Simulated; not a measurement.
# BaDy2CoO5, PBE: a self-consistent calculation at fixed positions

Program: an electronic-structure code (development build), plane waves with its own PAW datasets. The cell is strained, with displaced atoms. It was generated, and needn't be a real material.

## Input

Lengths are in Å, energies in eV and positions fractional. Keys for the starting density, mixing and convergence are left out.

```yaml
crystal:
  lattice:
    - [-0.019995, 5.625335, 0.099399]
    - [3.745144, -0.01295, -0.03533]
    - [1.91674, 2.707496, -5.873589]
  atoms:
    - { symbol: Ba, position: [0.992546, 0.005912, 0.011177] }
    - { symbol: Dy, position: [0.709021, 0.186251, 0.593352] }
    - { symbol: Dy, position: [0.30325, 0.777101, 0.41532] }
    - { symbol: Co, position: [0.524084, 0.481007, 0.996727] }
    - { symbol: O, position: [0.49101, 0.995346, 0.004129] }
    - { symbol: O, position: [0.115671, 0.316637, 0.293798] }
    - { symbol: O, position: [0.570395, 0.36561, 0.284569] }
    - { symbol: O, position: [0.895765, 0.661751, 0.709835] }
    - { symbol: O, position: [0.40896, 0.622148, 0.692519] }
kpoints:
  mp_grid: { grid: [4, 5, 3], shift: [0.5, 0.0, 0.0] }
magnetization:
  spin_polarized: false
scf:
  occupations: { method: fermi_dirac }
  lower_state_search: "off"
hamiltonian:
  pseudopotentials: { kind: paw }
  xc: pbe
basis:
  ecutwfc: 420
```

## Result

- Free energy: -35125.8115 eV per cell, -3902.8679 eV per atom (its zero depends on the PAW datasets)
- Energy extrapolated to zero smearing: -35125.0336 eV per cell
- Valence electrons: 97
- k-points at the start of the run: 30
- Spin: not polarised

Electrons near each atom are the smooth valence density's integral over a sphere (radii in Å: Ba 1.40, Dy 1.40, Co 1.39, O 0.95). The spheres may overlap, only waves up to 11 Å⁻¹ are summed, and the values aren't ionic charges.

| Atom | Electrons |
|---|---|
| Ba 1 | 7.39 |
| Dy 2 | 17.98 |
| Dy 3 | 18.13 |
| Co 4 | 17.18 |
| O 5 | 5.74 |
| O 6 | 5.61 |
| O 7 | 5.66 |
| O 8 | 5.64 |
| O 9 | 5.65 |

Long-wave Fourier components of the smooth valence density, as the integral over the cell of the density times exp(-iG·r), in electrons:

| h k l | d, Å | Re | Im |
|---|---|---|---|
| 0 0 1 | 5.902 | -7.07 | 0.25 |
| 1 0 0 | 5.145 | -24.6 | 1.68 |
| 1 0 1 | 5.010 | -23.6 | 3.68 |
| 0 1 1 | 3.588 | -8.46 | -2.65 |
| 0 1 0 | 3.550 | -7.57 | -1.30 |
| 1 0 -1 | 3.277 | 8.65 | 2.06 |
| 1 0 2 | 3.173 | 6.64 | 0.37 |
| 1 -1 0 | 3.126 | -10.3 | 0.64 |
| 1 1 1 | 3.107 | -15.4 | -1.94 |
| 0 0 2 | 2.951 | 15.9 | -1.69 |
| 2 0 1 | 2.811 | 26.0 | -6.39 |
| 1 -1 -1 | 2.803 | 29.2 | -5.38 |
| 1 1 0 | 2.754 | 30.7 | 1.36 |
| 1 1 2 | 2.745 | 31.5 | -1.89 |

This state isn't known to be the ground state. Spin polarisation was switched off, and a magnetic state may lie much lower.
